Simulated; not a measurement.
# Te2AgSbAs, a composed functional: a self-consistent calculation at fixed positions

Program: an electronic-structure code (development build), plane waves with its own PAW datasets. The cell is a crystal's, with a point defect. It was generated, and needn't be a real material.

## Input

Lengths are in Å, energies in eV and positions fractional. Keys for the starting density, mixing and convergence are left out.

```yaml
crystal:
  lattice:
    - [4.646245, 0.045814, 0.046992]
    - [-2.283446, 4.216108, -0.020015]
    - [-2.233157, 1.396663, 7.404888]
  atoms:
    - { symbol: Te, position: [0.332585, 0.754409, 0.77218] }
    - { symbol: Te, position: [0.798518, 0.264571, 0.25782] }
    - { symbol: Ag, position: [0.529169, 0.524981, 0.47092] }
    - { symbol: Sb, position: [0.003544, 0.061536, 0.998817] }
    - { symbol: As, position: [0.776817, 0.128935, 0.600964] }
kpoints:
  mp_grid: { grid: [3, 3, 1], shift: [0, 0, 0] }
magnetization:
  spin_polarized: false
scf:
  occupations: { method: fermi_dirac }
hamiltonian:
  pseudopotentials: { kind: paw }
  xc:
    exchange: pbe
    correlation: pbe
    exx: { coeff: 0.238, omega: 0.105 }
basis:
  ecutwfc: 420
```

## Result

The hybrid ran on the mesh above. Its free energy and density were then corrected to a 5×4×3 mesh, by adding the change that a PBE run showed between the two meshes.

- Free energy: -32905.7613 eV per cell, -6581.1523 eV per atom (its zero depends on the PAW datasets)
- Valence electrons: 81
- k-points at the start of the run: 5
- Spin: not polarised

Electrons near each atom are the smooth valence density's integral over a sphere (radii in Å: Te 1.40, Ag 1.40, Sb 1.40, As 1.40). The spheres may overlap, only waves up to 11 Å⁻¹ are summed, and the values aren't ionic charges.

| Atom | Electrons |
|---|---|
| Te 1 | 14.10 |
| Te 2 | 14.04 |
| Ag 3 | 17.98 |
| Sb 4 | 12.86 |
| As 5 | 14.15 |

Long-wave Fourier components of the smooth valence density, as its integral over the cell times exp(-iG·r), in electrons:

| h k l | d, Å | Re | Im |
|---|---|---|---|
| 0 0 1 | 7.426 | -13.7 | 4.99 |
| 0 1 0 | 4.163 | 2.63 | -10.4 |
| 1 0 0 | 4.052 | -4.19 | 15.1 |
| 1 -1 -1 | 3.964 | 8.66 | 2.86 |
| 0 1 1 | 3.963 | 0.67 | 11.6 |
| 1 0 -1 | 3.830 | 7.93 | -8.85 |
| 1 -1 0 | 3.820 | -3.24 | 20.1 |
| 0 0 2 | 3.713 | 5.48 | -1.42 |
| 0 1 -1 | 3.371 | 31.7 | -5.60 |
| 1 0 1 | 3.335 | 33.0 | -17.3 |
| 1 -1 -2 | 3.244 | 30.9 | -8.73 |
| 0 1 2 | 3.073 | -10.3 | -14.5 |
| 1 -1 1 | 3.019 | -7.32 | -7.17 |
| 1 0 -2 | 2.992 | -10.7 | 10.8 |

This state isn't known to be the ground state.
